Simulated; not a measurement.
# Hg2Nd2, PBE: a self-consistent calculation at fixed positions

Program: an electronic-structure code (development build), plane waves with its own PAW datasets. The cell matches entry 1523853 of the Crystallography Open Database, at 1.043 times its volume per atom.

## Input

Lengths are in Å, energies in eV and positions fractional. Keys for the starting density, mixing and convergence are left out.

```yaml
crystal:
  lattice:
    - [3.83196659, 3.83196659, 0.0]
    - [3.83196659, -3.83196659, 0.0]
    - [0.0, 0.0, 3.83196659]
  atoms:
    - { symbol: Hg, position: [0.0, 0.0, 0.0], spin: 0.0 }
    - { symbol: Hg, position: [0.5, 0.5, 0.0], spin: 0.0 }
    - { symbol: Nd, position: [0.0, 0.5, 0.5], spin: 3.0 }
    - { symbol: Nd, position: [0.5, 0.0, 0.5], spin: 3.0 }
kpoints:
  mp_grid: { grid: [4, 4, 5], shift: [0.5, 0.5, 0.5] }
magnetization:
  spin_polarized: true
scf:
  occupations: { method: cold, width: 0.0167 }
hamiltonian:
  pseudopotentials: { kind: paw }
  xc: pbe
basis:
  ecutwfc: 420
```

## Result

- Free energy: -42290.8873 eV per cell, -10572.7218 eV per atom (its zero depends on the PAW datasets)
- Energy extrapolated to zero smearing: -42290.8873 eV per cell
- Valence electrons: 68
- k-points at the start of the run: 40 (the crystal's symmetry wasn't imposed)
- Spin: collinear
- Total spin moment of the cell: about 7.1 μB

Electrons near each atom are the smooth valence density's integral over a sphere (radii in Å: Hg 1.40, Nd 1.40). The spheres may overlap, only waves up to 11 Å⁻¹ are summed, and the values aren't ionic charges. The spin moments are the program's own, from other spheres that don't overlap.

| Atom | Electrons | Spin moment, μB |
|---|---|---|
| Hg 1 | 18.66 | 0.00 |
| Hg 2 | 18.66 | 0.00 |
| Nd 3 | 11.53 | 3.43 |
| Nd 4 | 11.53 | 3.43 |

Long-wave Fourier components of the smooth valence density, as its integral over the cell times exp(-iG·r), in electrons:

| h k l | d, Å | Re | Im |
|---|---|---|---|
| 1 1 0 | 3.832 | 12.7 | 0.00 |
| 0 0 1 | 3.832 | 12.7 | 0.00 |
| 1 -1 0 | 3.832 | 12.7 | 0.00 |
| 2 0 0 | 2.710 | 34.2 | 0.00 |
| 0 2 0 | 2.710 | 34.2 | 0.00 |
| 1 1 1 | 2.710 | 34.2 | 0.00 |
| 1 1 -1 | 2.710 | 34.2 | 0.00 |
| 1 -1 1 | 2.710 | 34.2 | 0.00 |
| 1 -1 -1 | 2.710 | 34.2 | 0.00 |
| 2 0 1 | 2.212 | 9.46 | 0.00 |
| 2 0 -1 | 2.212 | 9.46 | 0.00 |
| 0 2 1 | 2.212 | 9.47 | 0.00 |
| 0 2 -1 | 2.212 | 9.47 | 0.00 |
| 2 2 0 | 1.916 | 20.2 | 0.00 |

This state isn't known to be the ground state. An open f shell has many self-consistent states, and a run often ends in a higher one.
